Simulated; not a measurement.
# S4Ce4F4, r2SCAN +U: a self-consistent calculation at fixed positions

Program: an electronic-structure code (development build), plane waves with its own PAW datasets. The cell is strained, with displaced atoms. It was generated, and needn't be a real material.

## Input

Lengths are in Å, energies in eV and positions fractional. Keys for the starting density, mixing and convergence are left out.

```yaml
crystal:
  lattice:
    - [8.047031, -0.009217, -0.000343]
    - [-0.004608, 4.012377, -0.00025]
    - [-0.000299, -0.000436, 7.022112]
  atoms:
    - { symbol: S, position: [0.121368, 0.272483, 0.655386] }
    - { symbol: S, position: [0.628462, 0.266029, 0.634716] }
    - { symbol: S, position: [0.373235, 0.738189, 0.378986] }
    - { symbol: S, position: [0.876485, 0.747181, 0.356396] }
    - { symbol: Ce, position: [0.11517, 0.232378, 0.208578], spin: 1.0 }
    - { symbol: Ce, position: [0.617857, 0.29902, 0.245618], spin: -1.0 }
    - { symbol: Ce, position: [0.386832, 0.755802, 0.783049], spin: -1.0 }
    - { symbol: Ce, position: [0.899423, 0.74215, 0.767484], spin: -1.0 }
    - { symbol: F, position: [0.366439, 0.256749, 0.988452] }
    - { symbol: F, position: [0.874303, 0.22704, 0.00708] }
    - { symbol: F, position: [0.109395, 0.790031, 0.000148] }
    - { symbol: F, position: [0.620267, 0.773192, 0.984442] }
kpoints:
  mp_grid: { grid: [3, 5, 3], shift: [0.0, 0.0, 0.0] }
magnetization:
  spin_polarized: true
scf:
  occupations: { method: fermi_dirac, width: 0.0192 }
hamiltonian:
  pseudopotentials: { kind: paw }
  xc: r2scan
  hubbard:
    sites: [{ species: Ce, l: f, u_eff: 3.51 }]
    projectors: all-electron-ortho-atomic
basis:
  ecutwfc: 500
```

## Result

- Free energy: -33247.5699 eV per cell, -2770.6308 eV per atom (its zero depends on the PAW datasets)
- Energy extrapolated to zero smearing: -33247.5699 eV per cell
- Valence electrons: 100
- k-points at the start of the run: 23
- Spin: collinear
- Total spin moment of the cell: about -2.0 μB

Electrons near each atom are the smooth valence density's integral over a sphere (radii in Å: S 1.32, Ce 1.40, F 0.96). The spheres may overlap, only waves up to 11 Å⁻¹ are summed, and the values aren't ionic charges. The spin moments are the program's own, from other spheres that don't overlap.

| Atom | Electrons | Spin moment, μB |
|---|---|---|
| S 1 | 5.46 | 0.01 |
| S 2 | 5.44 | 0.02 |
| S 3 | 5.42 | 0.01 |
| S 4 | 5.44 | 0.00 |
| Ce 5 | 9.19 | 0.94 |
| Ce 6 | 9.20 | -0.97 |
| Ce 7 | 9.21 | -0.94 |
| Ce 8 | 9.23 | -0.94 |
| F 9 | 6.76 | 0.00 |
| F 10 | 6.75 | 0.00 |
| F 11 | 6.79 | 0.00 |
| F 12 | 6.75 | 0.00 |

Long-wave Fourier components of the smooth valence density, as the integral over the cell of the density times exp(-iG·r), in electrons:

| h k l | d, Å | Re | Im |
|---|---|---|---|
| 1 0 0 | 8.047 | 1.41 | -0.23 |
| 0 0 1 | 7.022 | 19.0 | 1.49 |
| 1 0 -1 | 5.291 | 0.74 | -1.41 |
| 1 0 1 | 5.291 | 3.26 | -2.10 |
| 2 0 0 | 4.024 | 5.33 | -0.19 |
| 0 1 0 | 4.012 | 0.35 | 0.19 |
| 1 -1 0 | 3.594 | 2.91 | -1.25 |
| 1 1 0 | 3.587 | 2.55 | -1.29 |
| 0 0 2 | 3.511 | -0.62 | 2.06 |
| 2 0 -1 | 3.491 | 12.6 | -1.52 |
| 2 0 1 | 3.491 | -9.79 | 1.21 |
| 0 1 -1 | 3.484 | 15.9 | -1.06 |
| 0 1 1 | 3.484 | -8.28 | 0.20 |
| 1 0 -2 | 3.218 | -0.43 | 3.69 |

This state isn't known to be the ground state. An open f shell has many self-consistent states, and a run often ends in a higher one.
